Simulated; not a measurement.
# TmP, r2SCANh: a self-consistent calculation at fixed positions

Program: an electronic-structure code (development build), plane waves with its own PAW datasets. The cell is a known structure type with other elements put in, at an estimated volume. It was generated, and needn't be a real material.

## Input

Lengths are in Å, energies in eV and positions fractional. Keys for the starting density, mixing and convergence are left out.

```yaml
crystal:
  lattice:
    - [0.0, 2.826055, 2.826055]
    - [2.826055, 0.0, 2.826055]
    - [2.826055, 2.826055, 0.0]
  atoms:
    - { symbol: Tm, position: [0.0, 0.0, 0.0], spin: 2.0 }
    - { symbol: P, position: [0.5, 0.5, 0.5], spin: 0.0 }
kpoints:
  mp_grid: { grid: [6, 6, 6], shift: [0, 0, 0] }
magnetization:
  spin_polarized: true
scf:
  occupations: { method: methfessel_paxton, width: 0.0479 }
hamiltonian:
  pseudopotentials: { kind: paw }
  xc: r2scanh
basis:
  ecutwfc: 500
```

## Result

- Free energy: -13683.4593 eV per cell, -6841.7297 eV per atom (its zero depends on the PAW datasets)
- Energy extrapolated to zero smearing: -13683.4593 eV per cell
- Valence electrons: 28
- k-points at the start of the run: 16
- Spin: collinear
- Total spin moment of the cell: about 2.0 μB

Electrons near each atom are the smooth valence density's integral over a sphere (radii in Å: Tm 1.40, P 1.39). The spheres may overlap, only waves up to 11 Å⁻¹ are summed, and the values aren't ionic charges. The spin moments are the program's own, from other spheres that don't overlap.

| Atom | Electrons | Spin moment, μB |
|---|---|---|
| Tm 1 | 20.56 | 1.98 |
| P 2 | 4.69 | -0.01 |

Long-wave Fourier components of the smooth valence density, as its integral over the cell times exp(-iG·r), in electrons:

| h k l | d, Å | Re | Im |
|---|---|---|---|
| 0 0 1 | 3.263 | 14.1 | 0.00 |
| 0 1 0 | 3.263 | 14.1 | 0.00 |
| 1 0 0 | 3.263 | 14.1 | 0.00 |
| 1 1 1 | 3.263 | 14.1 | 0.00 |
| 0 1 1 | 2.826 | 16.6 | 0.00 |
| 1 0 1 | 2.826 | 16.6 | 0.00 |
| 1 1 0 | 2.826 | 16.6 | 0.00 |
| 0 1 -1 | 1.998 | 11.7 | 0.00 |
| 1 0 -1 | 1.998 | 11.7 | 0.00 |
| 1 1 2 | 1.998 | 11.7 | 0.00 |
| 1 2 1 | 1.998 | 11.7 | 0.00 |
| 1 -1 0 | 1.998 | 11.7 | 0.00 |
| 2 1 1 | 1.998 | 11.7 | 0.00 |
| 0 1 2 | 1.704 | 9.71 | 0.00 |

This state isn't known to be the ground state. A hybrid can settle in a wrong state on a partly filled d or f shell, so these values are doubtful.
